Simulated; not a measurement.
# P2Ir2Ba, revPBE0: a self-consistent calculation at fixed positions

Program: an electronic-structure code (development build), plane waves with its own PAW datasets. The cell is strained, with displaced atoms. It was generated, and needn't be a real material.

## Input

Lengths are in Å, energies in eV and positions fractional. Keys for the starting density, mixing and convergence are left out.

```yaml
crystal:
  lattice:
    - [-0.031887, 4.012849, -0.02271]
    - [3.976373, -0.031887, -0.006375]
    - [1.982399, 2.026659, -6.319088]
  atoms:
    - { symbol: P, position: [0.347898, 0.355691, 0.299302] }
    - { symbol: P, position: [0.638048, 0.658735, 0.702471] }
    - { symbol: Ir, position: [0.756312, 0.265078, 0.502718] }
    - { symbol: Ir, position: [0.253068, 0.750631, 0.500476] }
    - { symbol: Ba, position: [0.004087, 0.994846, 0.999845] }
kpoints:
  mp_grid: { grid: [3, 3, 2], shift: [0, 0, 0] }
magnetization:
  spin_polarized: false
scf:
  occupations: { method: fermi_dirac }
hamiltonian:
  pseudopotentials: { kind: paw }
  xc: revpbe0
basis:
  ecutwfc: 420
```

## Result

The hybrid ran on the mesh above. Its free energy and density were then corrected to a 5×5×3 mesh, by adding the change that a revPBE run showed between the two meshes.

- Free energy: -31362.1691 eV per cell, -6272.4338 eV per atom (its zero depends on the PAW datasets)
- Valence electrons: 54
- k-points at the start of the run: 10
- Spin: not polarised

Electrons near each atom are the smooth valence density's integral over a sphere (radii in Å: P 1.39, Ir 1.40, Ba 1.40). The spheres may overlap, only waves up to 11 Å⁻¹ are summed, and the values aren't ionic charges.

| Atom | Electrons |
|---|---|
| P 1 | 5.09 |
| P 2 | 5.11 |
| Ir 3 | 16.31 |
| Ir 4 | 16.31 |
| Ba 5 | 7.37 |

Long-wave Fourier components of the smooth valence density, as its integral over the cell times exp(-iG·r), in electrons:

| h k l | d, Å | Re | Im |
|---|---|---|---|
| 0 0 1 | 6.304 | -24.7 | 0.32 |
| 1 0 1 | 3.836 | 1.44 | -0.22 |
| 1 0 0 | 3.811 | 1.86 | -0.27 |
| 0 1 1 | 3.796 | 2.90 | 0.26 |
| 0 1 0 | 3.788 | 0.64 | 0.36 |
| 0 0 2 | 3.152 | 21.1 | -0.37 |
| 1 0 2 | 2.919 | 6.74 | 0.00 |
| 0 1 2 | 2.893 | 4.90 | 0.03 |
| 1 0 -1 | 2.886 | 5.96 | 0.06 |
| 0 1 -1 | 2.884 | 6.76 | -0.05 |
| 1 -1 0 | 2.847 | -12.7 | -0.26 |
| 1 1 1 | 2.802 | -12.4 | 1.66 |
| 1 -1 1 | 2.600 | 18.8 | -0.05 |
| 1 -1 -1 | 2.589 | 18.9 | 0.29 |

This state isn't known to be the ground state.
